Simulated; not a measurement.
# Si2V6, r2SCAN: a self-consistent calculation at fixed positions

Program: an electronic-structure code (development build), plane waves with its own PAW datasets. The cell is a known structure type with other elements put in, at an estimated volume. It was generated, and needn't be a real material.

## Input

Lengths are in Å, energies in eV and positions fractional. Keys for the starting density, mixing and convergence are left out.

```yaml
crystal:
  lattice:
    - [4.6360297, 0.0, 0.0]
    - [0.0, 4.6360297, 0.0]
    - [0.0, 0.0, 4.6360297]
  atoms:
    - { symbol: Si, position: [0.0, 0.0, 0.0] }
    - { symbol: Si, position: [0.5, 0.5, 0.5] }
    - { symbol: V, position: [0.0, 0.5, 0.25] }
    - { symbol: V, position: [0.0, 0.5, 0.75] }
    - { symbol: V, position: [0.25, 0.0, 0.5] }
    - { symbol: V, position: [0.75, 0.0, 0.5] }
    - { symbol: V, position: [0.5, 0.75, 0.0] }
    - { symbol: V, position: [0.5, 0.25, 0.0] }
kpoints:
  mp_grid: { grid: [4, 4, 4], shift: [0.5, 0.5, 0.5] }
magnetization:
  spin_polarized: false
scf:
  occupations: { method: fermi_dirac }
  lower_state_search: "off"
hamiltonian:
  pseudopotentials: { kind: paw }
  xc: r2scan
basis:
  ecutwfc: 500
```

## Result

- Free energy: -18784.7136 eV per cell, -2348.0892 eV per atom (its zero depends on the PAW datasets)
- Energy extrapolated to zero smearing: -18784.5413 eV per cell
- Valence electrons: 86
- k-points at the start of the run: 4
- Spin: not polarised

Electrons near each atom are the smooth valence density's integral over a sphere (radii in Å: Si 1.40, V 1.40). The spheres may overlap, only waves up to 11 Å⁻¹ are summed, and the values aren't ionic charges.

| Atom | Electrons |
|---|---|
| Si 1 | 3.94 |
| Si 2 | 3.94 |
| V 3 | 12.73 |
| V 4 | 12.73 |
| V 5 | 12.73 |
| V 6 | 12.73 |
| V 7 | 12.73 |
| V 8 | 12.73 |

Long-wave Fourier components of the smooth valence density, as its integral over the cell times exp(-iG·r), in electrons:

| h k l | d, Å | Re | Im |
|---|---|---|---|
| 0 1 1 | 3.278 | -15.1 | 0.00 |
| 0 1 -1 | 3.278 | -15.1 | 0.00 |
| 1 0 1 | 3.278 | -15.1 | 0.00 |
| 1 0 -1 | 3.278 | -15.1 | 0.00 |
| 1 1 0 | 3.278 | -15.1 | 0.00 |
| 1 -1 0 | 3.278 | -15.1 | 0.00 |
| 0 0 2 | 2.318 | 14.1 | 0.00 |
| 0 2 0 | 2.318 | 14.1 | 0.00 |
| 2 0 0 | 2.318 | 14.1 | 0.00 |
| 0 1 2 | 2.073 | 23.5 | 0.00 |
| 0 1 -2 | 2.073 | 23.5 | 0.00 |
| 0 2 1 | 2.073 | -23.5 | 0.00 |
| 0 2 -1 | 2.073 | -23.5 | 0.00 |
| 1 0 2 | 2.073 | -23.5 | 0.00 |

This state isn't known to be the ground state.
